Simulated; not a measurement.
# Pd14Ga8Co6, PBE: a self-consistent calculation at fixed positions

Program: an electronic-structure code (development build), plane waves with its own PAW datasets. The cell is a slab in vacuum. It was generated, and needn't be a real material.

## Input

Lengths are in Å, energies in eV and positions fractional. Keys for the starting density, mixing and convergence are left out.

```yaml
crystal:
  lattice:
    - [6.785311, 0.0, 0.0]
    - [-2.409857, -6.244016, 0.0]
    - [0.0, 0.0, 25.51899302]
  atoms:
    - { symbol: Pd, position: [0.169981, 0.212635, 0.42815314] }
    - { symbol: Pd, position: [0.496686, 0.574135, 0.5952706] }
    - { symbol: Ga, position: [0.574925, 0.403752, 0.41326311] }
    - { symbol: Ga, position: [0.88301, 0.677452, 0.60085764] }
    - { symbol: Ga, position: [0.06587, 0.923255, 0.49048279] }
    - { symbol: Ga, position: [0.32487, 0.241849, 0.66691476] }
    - { symbol: Ga, position: [0.047278, 0.503134, 0.45096746] }
    - { symbol: Ga, position: [0.351391, 0.851835, 0.61873974] }
    - { symbol: Ga, position: [0.058343, 0.027715, 0.34959824] }
    - { symbol: Ga, position: [0.367423, 0.409306, 0.5199559] }
    - { symbol: Pd, position: [0.451577, 0.092061, 0.48884767] }
    - { symbol: Pd, position: [0.758608, 0.398748, 0.6541759] }
    - { symbol: Pd, position: [0.569377, 0.854237, 0.34391912] }
    - { symbol: Pd, position: [0.9129, 0.247591, 0.52580512] }
    - { symbol: Pd, position: [0.490151, 0.669215, 0.44332453] }
    - { symbol: Pd, position: [0.769239, 0.987758, 0.61482108] }
    - { symbol: Co, position: [0.7598, 0.058629, 0.42429394] }
    - { symbol: Co, position: [0.03114, 0.397573, 0.61050403] }
    - { symbol: Co, position: [0.295385, 0.490178, 0.35375095] }
    - { symbol: Co, position: [0.593331, 0.845781, 0.52553526] }
    - { symbol: Co, position: [0.319406, 0.911089, 0.40235121] }
    - { symbol: Co, position: [0.652222, 0.235568, 0.57919436] }
    - { symbol: Pd, position: [0.928375, 0.329032, 0.36318887] }
    - { symbol: Pd, position: [0.203012, 0.651562, 0.53263656] }
    - { symbol: Pd, position: [0.428578, 0.161603, 0.33308524] }
    - { symbol: Pd, position: [0.728324, 0.546876, 0.51043357] }
    - { symbol: Pd, position: [0.907153, 0.725261, 0.40797406] }
    - { symbol: Pd, position: [0.19036, 0.078295, 0.57924232] }
kpoints:
  mp_grid: { grid: [3, 3, 1], shift: [0.0, 0.0, 0.0] }
magnetization:
  spin_polarized: false
scf:
  occupations: { method: fermi_dirac }
  lower_state_search: "off"
hamiltonian:
  pseudopotentials: { kind: paw }
  xc: pbe
efield:
  axis: 3
  dipole_correction: true
basis:
  ecutwfc: 420
```

## Result

- Free energy: -158632.9716 eV per cell, -5665.4633 eV per atom (its zero depends on the PAW datasets)
- Energy extrapolated to zero smearing: -158632.3831 eV per cell
- Valence electrons: 458
- k-points at the start of the run: 5
- Spin: not polarised

Electrons near each atom are the smooth valence density's integral over a sphere (radii in Å: Pd 1.40, Ga 1.40, Co 1.39). The spheres may overlap, only waves up to 11 Å⁻¹ are summed, and the values aren't ionic charges.

| Atom | Electrons |
|---|---|
| Pd 1 | 17.75 |
| Pd 2 | 17.66 |
| Ga 3 | 12.49 |
| Ga 4 | 12.53 |
| Ga 5 | 12.37 |
| Ga 6 | 11.78 |
| Ga 7 | 12.59 |
| Ga 8 | 12.12 |
| Ga 9 | 12.37 |
| Ga 10 | 12.90 |
| Pd 11 | 17.56 |
| Pd 12 | 17.70 |
| Pd 13 | 17.27 |
| Pd 14 | 17.58 |
| Pd 15 | 17.73 |
| Pd 16 | 17.46 |
| Co 17 | 16.60 |
| Co 18 | 16.97 |
| Co 19 | 16.53 |
| Co 20 | 16.91 |
| Co 21 | 16.83 |
| Co 22 | 17.30 |
| Pd 23 | 17.43 |
| Pd 24 | 17.71 |
| Pd 25 | 17.34 |
| Pd 26 | 17.63 |
| Pd 27 | 17.56 |
| Pd 28 | 17.48 |

Long-wave Fourier components of the smooth valence density, as its integral over the cell times exp(-iG·r), in electrons:

| h k l | d, Å | Re | Im |
|---|---|---|---|
| 0 0 1 | 25.519 | -370 | -18.1 |
| 0 0 2 | 12.759 | 167 | 15.7 |
| 0 0 3 | 8.506 | 20.1 | 6.28 |
| 0 0 4 | 6.380 | -95.5 | -27.0 |
| 1 0 0 | 6.330 | -21.9 | -1.32 |
| 0 1 0 | 6.244 | -0.83 | -28.1 |
| 1 0 1 | 6.144 | -7.28 | 5.03 |
| 1 0 -1 | 6.144 | 35.8 | -7.21 |
| 0 1 1 | 6.065 | 9.75 | -6.87 |
| 0 1 -1 | 6.065 | -4.04 | 34.5 |
| 1 0 2 | 5.671 | 27.2 | 0.88 |
| 1 0 -2 | 5.671 | -28.4 | 8.26 |
| 0 1 2 | 5.609 | -15.0 | 38.1 |
| 0 1 -2 | 5.609 | 2.16 | -9.12 |

This state isn't known to be the ground state.
